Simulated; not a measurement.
# Pb4F4Cl4, r2SCAN: a self-consistent calculation at fixed positions

Program: an electronic-structure code (development build), plane waves with its own PAW datasets. The cell is a slab in vacuum. It was generated, and needn't be a real material.

## Input

Lengths are in Å, energies in eV and positions fractional. Keys for the starting density, mixing and convergence are left out.

```yaml
crystal:
  lattice:
    - [4.105641, 0.0, 0.0]
    - [-0.060882, -7.3342, 0.0]
    - [0.0, 0.0, 19.295475]
  atoms:
    - { symbol: Pb, position: [0.988561, 0.240313, 0.048363] }
    - { symbol: Pb, position: [0.045849, 0.234495, 0.266874] }
    - { symbol: Pb, position: [0.660252, 0.82228, 0.157334] }
    - { symbol: Pb, position: [0.485436, 0.827506, 0.392615] }
    - { symbol: F, position: [0.011476, 0.612589, 0.062246] }
    - { symbol: F, position: [0.010221, 0.687128, 0.267505] }
    - { symbol: F, position: [0.48039, 0.383651, 0.181966] }
    - { symbol: F, position: [0.477775, 0.399279, 0.372161] }
    - { symbol: Cl, position: [0.922704, 0.037681, 0.165807] }
    - { symbol: Cl, position: [0.984809, 0.023269, 0.35147] }
    - { symbol: Cl, position: [0.479947, 0.99523, 0.052213] }
    - { symbol: Cl, position: [0.448072, 0.994612, 0.274457] }
kpoints:
  mp_grid: { grid: [5, 3, 1], shift: [0.0, 0.0, 0.0] }
magnetization:
  spin_polarized: false
scf:
  occupations: { method: fermi_dirac }
  lower_state_search: "off"
hamiltonian:
  pseudopotentials: { kind: paw }
  xc: r2scan
basis:
  ecutwfc: 500
```

## Result

- Free energy: -55250.6062 eV per cell, -4604.2172 eV per atom (its zero depends on the PAW datasets)
- Energy extrapolated to zero smearing: -55250.6058 eV per cell
- Valence electrons: 112
- k-points at the start of the run: 8
- Spin: not polarised

Electrons near each atom are the smooth valence density's integral over a sphere (radii in Å: Pb 1.40, F 0.96, Cl 1.28). The spheres may overlap, only waves up to 11 Å⁻¹ are summed, and the values aren't ionic charges.

| Atom | Electrons |
|---|---|
| Pb 1 | 11.74 |
| Pb 2 | 12.10 |
| Pb 3 | 12.57 |
| Pb 4 | 11.80 |
| F 5 | 6.62 |
| F 6 | 6.63 |
| F 7 | 6.62 |
| F 8 | 6.61 |
| Cl 9 | 7.01 |
| Cl 10 | 6.55 |
| Cl 11 | 6.33 |
| Cl 12 | 6.52 |

Long-wave Fourier components of the smooth valence density, as its integral over the cell times exp(-iG·r), in electrons:

| h k l | d, Å | Re | Im |
|---|---|---|---|
| 0 0 1 | 19.296 | 17.0 | -79.4 |
| 0 0 2 | 9.648 | -17.3 | -7.02 |
| 0 1 0 | 7.334 | 18.6 | -2.27 |
| 0 1 1 | 6.856 | -0.03 | -21.4 |
| 0 1 -1 | 6.856 | 1.26 | 6.11 |
| 0 0 3 | 6.432 | 13.6 | -15.0 |
| 0 1 2 | 5.839 | -6.62 | 1.56 |
| 0 1 -2 | 5.839 | -1.98 | 0.32 |
| 0 1 3 | 4.836 | 9.54 | -11.0 |
| 0 1 -3 | 4.836 | -6.41 | -7.26 |
| 0 0 4 | 4.824 | -6.40 | -12.0 |
| 1 0 0 | 4.106 | 3.66 | 3.21 |
| 0 1 4 | 4.030 | -14.7 | -14.8 |
| 0 1 -4 | 4.030 | 7.63 | -13.6 |

This state isn't known to be the ground state.
